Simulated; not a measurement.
# OH2, PBEsol: a self-consistent calculation at fixed positions

Program: an electronic-structure code (development build), plane waves with its own PAW datasets. The system is an isolated atom, molecule or cluster in a periodic box.

## Input

Lengths are in Å, energies in eV and positions fractional. Keys for the starting density, mixing and convergence are left out.

```yaml
crystal:
  lattice:
    - [8.623535, 0.0, 0.0]
    - [0.0, 7.583074, 0.0]
    - [0.0, 0.0, 7.8448]
  atoms:
    - { symbol: O, position: [0.488965712, 0.527049931, 0.457171042] }
    - { symbol: H, position: [0.415886896, 0.523497705, 0.542828958] }
    - { symbol: H, position: [0.584113104, 0.472950069, 0.500706696] }
kpoints:
  mp_grid: { grid: [1, 1, 1], shift: [0.0, 0.0, 0.0] }
magnetization:
  spin_polarized: false
scf:
  occupations: { method: fixed }
  lower_state_search: "off"
hamiltonian:
  pseudopotentials: { kind: paw }
  xc: pbesol
basis:
  ecutwfc: 420
```

## Result

- Free energy: -592.0687 eV per cell, -197.3562 eV per atom (its zero depends on the PAW datasets)
- Valence electrons: 8
- k-points at the start of the run: 1
- Spin: not polarised

Electrons near each atom are the smooth valence density's integral over a sphere (radii in Å: O 0.95, H 0.66). The spheres may overlap, only waves up to 11 Å⁻¹ are summed, and the values aren't ionic charges.

| Atom | Electrons |
|---|---|
| O 1 | 5.99 |
| H 2 | 1.18 |
| H 3 | 1.02 |

Long-wave Fourier components of the smooth valence density, as its integral over the cell times exp(-iG·r), in electrons:

| h k l | d, Å | Re | Im |
|---|---|---|---|
| 1 0 0 | 8.623 | -7.46 | -0.44 |
| 0 0 1 | 7.845 | -7.29 | -1.50 |
| 0 1 0 | 7.583 | -7.38 | 1.04 |
| 1 0 1 | 5.803 | 6.76 | 1.83 |
| 1 0 -1 | 5.803 | 6.87 | -1.06 |
| 1 1 0 | 5.695 | 7.02 | -0.58 |
| 1 -1 0 | 5.695 | 6.77 | 1.40 |
| 0 1 1 | 5.452 | 6.97 | 0.44 |
| 0 1 -1 | 5.452 | 6.51 | -2.33 |
| 1 1 1 | 4.608 | -6.60 | -0.80 |
| 1 1 -1 | 4.608 | -6.25 | 1.88 |
| 1 -1 1 | 4.608 | -5.92 | -2.60 |
| 1 -1 -1 | 4.608 | -6.46 | 0.06 |
| 2 0 0 | 4.312 | 6.11 | 0.76 |

This state isn't known to be the ground state.
